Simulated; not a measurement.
# Au2I6Cs2, r2SCAN: a self-consistent calculation at fixed positions

Program: an electronic-structure code (development build), plane waves with its own PAW datasets. The cell is strained, with displaced atoms. It was generated, and needn't be a real material.

## Input

Lengths are in Å, energies in eV and positions fractional. Keys for the starting density, mixing and convergence are left out.

```yaml
crystal:
  lattice:
    - [-0.012296, 8.17553, -9.1e-05]
    - [7.981052, -0.012296, -0.028852]
    - [4.005436, 4.081683, -6.0963]
  atoms:
    - { symbol: Au, position: [0.025536, 0.015924, 0.998112] }
    - { symbol: Au, position: [0.500653, 0.509535, 0.991766] }
    - { symbol: I, position: [0.2219, 0.255864, 0.981725] }
    - { symbol: I, position: [0.243329, 0.771781, 0.993739] }
    - { symbol: I, position: [0.751841, 0.760956, 0.001865] }
    - { symbol: I, position: [0.770202, 0.263982, 0.987116] }
    - { symbol: I, position: [0.693557, 0.702091, 0.578127] }
    - { symbol: I, position: [0.25436, 0.271526, 0.437446] }
    - { symbol: Cs, position: [0.738826, 0.255921, 0.526965] }
    - { symbol: Cs, position: [0.236624, 0.728488, 0.51904] }
kpoints:
  mp_grid: { grid: [3, 3, 3], shift: [0.5, 0.0, 0.0] }
magnetization:
  spin_polarized: false
scf:
  occupations: { method: fermi_dirac }
  lower_state_search: "off"
hamiltonian:
  pseudopotentials: { kind: paw }
  xc: r2scan
basis:
  ecutwfc: 500
```

## Result

- Free energy: -82874.3756 eV per cell, -8287.4376 eV per atom (its zero depends on the PAW datasets)
- Energy extrapolated to zero smearing: -82874.3553 eV per cell
- Valence electrons: 158
- k-points at the start of the run: 14
- Spin: not polarised

Electrons near each atom are the smooth valence density's integral over a sphere (radii in Å: Au 1.40, I 1.40, Cs 1.40). The spheres may overlap, only waves up to 11 Å⁻¹ are summed, and the values aren't ionic charges.

| Atom | Electrons |
|---|---|
| Au 1 | 17.92 |
| Au 2 | 17.87 |
| I 3 | 15.22 |
| I 4 | 15.11 |
| I 5 | 15.08 |
| I 6 | 15.07 |
| I 7 | 15.17 |
| I 8 | 15.11 |
| Cs 9 | 6.67 |
| Cs 10 | 6.67 |

Long-wave Fourier components of the smooth valence density, as the integral over the cell of the density times exp(-iG·r), in electrons:

| h k l | d, Å | Re | Im |
|---|---|---|---|
| 1 0 1 | 6.785 | -1.47 | -3.42 |
| 1 0 0 | 6.785 | -0.42 | -3.43 |
| 0 1 1 | 6.694 | -1.49 | -1.76 |
| 0 1 0 | 6.651 | -6.54 | -1.39 |
| 0 0 1 | 6.082 | 52.4 | 7.54 |
| 1 -1 0 | 5.720 | 48.8 | 3.78 |
| 1 1 1 | 5.702 | 48.3 | -3.36 |
| 1 -1 -1 | 4.177 | 15.5 | -0.47 |
| 1 1 2 | 4.170 | 16.5 | -11.9 |
| 1 -1 1 | 4.156 | 15.4 | 0.35 |
| 1 1 0 | 4.149 | 15.1 | -13.8 |
| 2 0 1 | 4.088 | 13.0 | -1.40 |
| 0 2 1 | 3.990 | 12.7 | 4.22 |
| 1 0 2 | 3.632 | 21.3 | -1.25 |

This state isn't known to be the ground state.
